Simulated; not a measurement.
# Ru4B6, BLYP with spin-orbit coupling: a self-consistent calculation at fixed positions

Program: an electronic-structure code (development build), plane waves with its own PAW datasets. The cell is strained, with displaced atoms. It was generated, and needn't be a real material.

## Input

Lengths are in Å, energies in eV and positions fractional. Keys for the starting density, mixing and convergence are left out.

```yaml
crystal:
  lattice:
    - [1.397122, 2.477632, -0.054115]
    - [-1.413387, 2.487023, -0.037666]
    - [-0.072548, -0.233702, 12.553292]
  atoms:
    - { symbol: Ru, position: [0.330425, 0.337075, 0.136725] }
    - { symbol: Ru, position: [0.66623, 0.660648, 0.641575] }
    - { symbol: Ru, position: [0.334577, 0.332506, 0.356977] }
    - { symbol: Ru, position: [0.672516, 0.667095, 0.858848] }
    - { symbol: B, position: [0.332291, 0.329495, 0.972695] }
    - { symbol: B, position: [0.67976, 0.644024, 0.472216] }
    - { symbol: B, position: [0.335018, 0.322948, 0.528986] }
    - { symbol: B, position: [0.665534, 0.661302, 0.028156] }
    - { symbol: B, position: [0.334774, 0.334305, 0.748698] }
    - { symbol: B, position: [0.667755, 0.660269, 0.249269] }
kpoints:
  mp_grid: { grid: [7, 7, 2], shift: [0.0, 0.0, 0.0] }
magnetization:
  noncollinear: true
  spin_orbit: true
scf:
  occupations: { method: cold, width: 0.022 }
hamiltonian:
  pseudopotentials: { kind: paw_fr }
  xc: blyp
basis:
  ecutwfc: 420
```

## Result

- Free energy: -24514.8765 eV per cell, -2451.4877 eV per atom (its zero depends on the PAW datasets)
- Energy extrapolated to zero smearing: -24514.8768 eV per cell
- Valence electrons: 82
- k-points at the start of the run: 50
- Spin: spinor wavefunctions, with every site's spin moment under 0.01 μB

Electrons near each atom are the smooth valence density's integral over a sphere (radii in Å: Ru 1.40, B 1.15). The spheres may overlap, only waves up to 11 Å⁻¹ are summed, and the values aren't ionic charges.

| Atom | Electrons |
|---|---|
| Ru 1 | 16.03 |
| Ru 2 | 16.01 |
| Ru 3 | 15.95 |
| Ru 4 | 15.96 |
| B 5 | 3.65 |
| B 6 | 3.56 |
| B 7 | 3.58 |
| B 8 | 3.68 |
| B 9 | 3.43 |
| B 10 | 3.38 |

Long-wave Fourier components of the smooth valence density, as its integral over the cell times exp(-iG·r), in electrons:

| h k l | d, Å | Re | Im |
|---|---|---|---|
| 0 0 1 | 12.546 | 0.50 | 0.20 |
| 0 0 2 | 6.273 | -6.59 | -0.31 |
| 0 0 3 | 4.182 | 0.80 | -0.58 |
| 0 0 4 | 3.136 | -29.5 | -1.39 |
| 0 0 5 | 2.509 | -1.62 | -0.29 |
| 1 1 0 | 2.481 | -18.8 | -0.07 |
| 0 1 0 | 2.453 | -19.0 | -0.23 |
| 1 1 -1 | 2.451 | -19.0 | 0.54 |
| 1 0 0 | 2.438 | -18.0 | 0.13 |
| 1 1 1 | 2.417 | 17.8 | 0.28 |
| 0 1 -1 | 2.411 | 18.0 | 0.14 |
| 1 0 -1 | 2.406 | 18.3 | -0.25 |
| 0 1 1 | 2.404 | -18.0 | 0.00 |
| 1 0 1 | 2.381 | -17.9 | -0.15 |

This state isn't known to be the ground state.
